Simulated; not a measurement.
# Se4Au4, r2SCAN: a self-consistent calculation at fixed positions

Program: an electronic-structure code (development build), plane waves with its own PAW datasets. The cell is a crystal's, with a point defect. It was generated, and needn't be a real material.

## Input

Lengths are in Å, energies in eV and positions fractional. Keys for the starting density, mixing and convergence are left out.

```yaml
crystal:
  lattice:
    - [4.140881, 5.429482, 0.034065]
    - [4.154792, -1.820404, -0.002818]
    - [1.709127, -0.033584, -6.006461]
  atoms:
    - { symbol: Se, position: [0.111976, 0.235412, 0.254311] }
    - { symbol: Se, position: [0.550802, 0.799643, 0.248755] }
    - { symbol: Au, position: [0.408984, 0.257043, 0.712393] }
    - { symbol: Se, position: [0.912638, 0.810214, 0.715631] }
    - { symbol: Au, position: [0.206265, 0.761688, 0.487148] }
    - { symbol: Au, position: [0.735766, 0.238225, 0.519702] }
    - { symbol: Au, position: [0.009575, 0.997085, 0.989706] }
    - { symbol: Se, position: [0.529326, 0.439922, 0.994088] }
kpoints:
  mp_grid: { grid: [3, 4, 3], shift: [0.0, 0.0, 0.0] }
magnetization:
  spin_polarized: false
scf:
  occupations: { method: cold, width: 0.0559 }
  lower_state_search: "off"
hamiltonian:
  pseudopotentials: { kind: paw }
  xc: r2scan
basis:
  ecutwfc: 500
```

## Result

- Free energy: -74562.9402 eV per cell, -9320.3675 eV per atom (its zero depends on the PAW datasets)
- Energy extrapolated to zero smearing: -74562.9402 eV per cell
- Valence electrons: 140
- k-points at the start of the run: 19
- Spin: not polarised

Electrons near each atom are the smooth valence density's integral over a sphere (radii in Å: Se 1.40, Au 1.40). The spheres may overlap, only waves up to 11 Å⁻¹ are summed, and the values aren't ionic charges.

| Atom | Electrons |
|---|---|
| Se 1 | 15.18 |
| Se 2 | 14.87 |
| Au 3 | 18.04 |
| Se 4 | 15.65 |
| Au 5 | 18.20 |
| Au 6 | 18.14 |
| Au 7 | 17.92 |
| Se 8 | 14.91 |

Long-wave Fourier components of the smooth valence density, as the integral over the cell of the density times exp(-iG·r), in electrons:

| h k l | d, Å | Re | Im |
|---|---|---|---|
| 1 0 0 | 6.600 | 1.15 | -4.20 |
| 0 0 1 | 6.009 | -9.34 | 3.91 |
| 1 0 1 | 4.691 | -6.68 | 2.82 |
| 0 1 0 | 4.294 | 14.1 | -7.83 |
| 1 0 -1 | 4.231 | 5.63 | 0.56 |
| 1 1 0 | 3.995 | 30.7 | 11.2 |
| 0 1 1 | 3.939 | 4.38 | -3.72 |
| 1 1 1 | 3.844 | -42.6 | -0.95 |
| 1 -1 0 | 3.302 | 22.6 | -9.30 |
| 2 0 0 | 3.300 | 21.6 | -10.8 |
| 0 1 -1 | 3.172 | -4.58 | -2.35 |
| 1 -1 -1 | 3.055 | 5.84 | -6.89 |
| 2 0 1 | 3.027 | 3.96 | -1.79 |
| 0 0 2 | 3.004 | 3.36 | -8.19 |

This state isn't known to be the ground state.
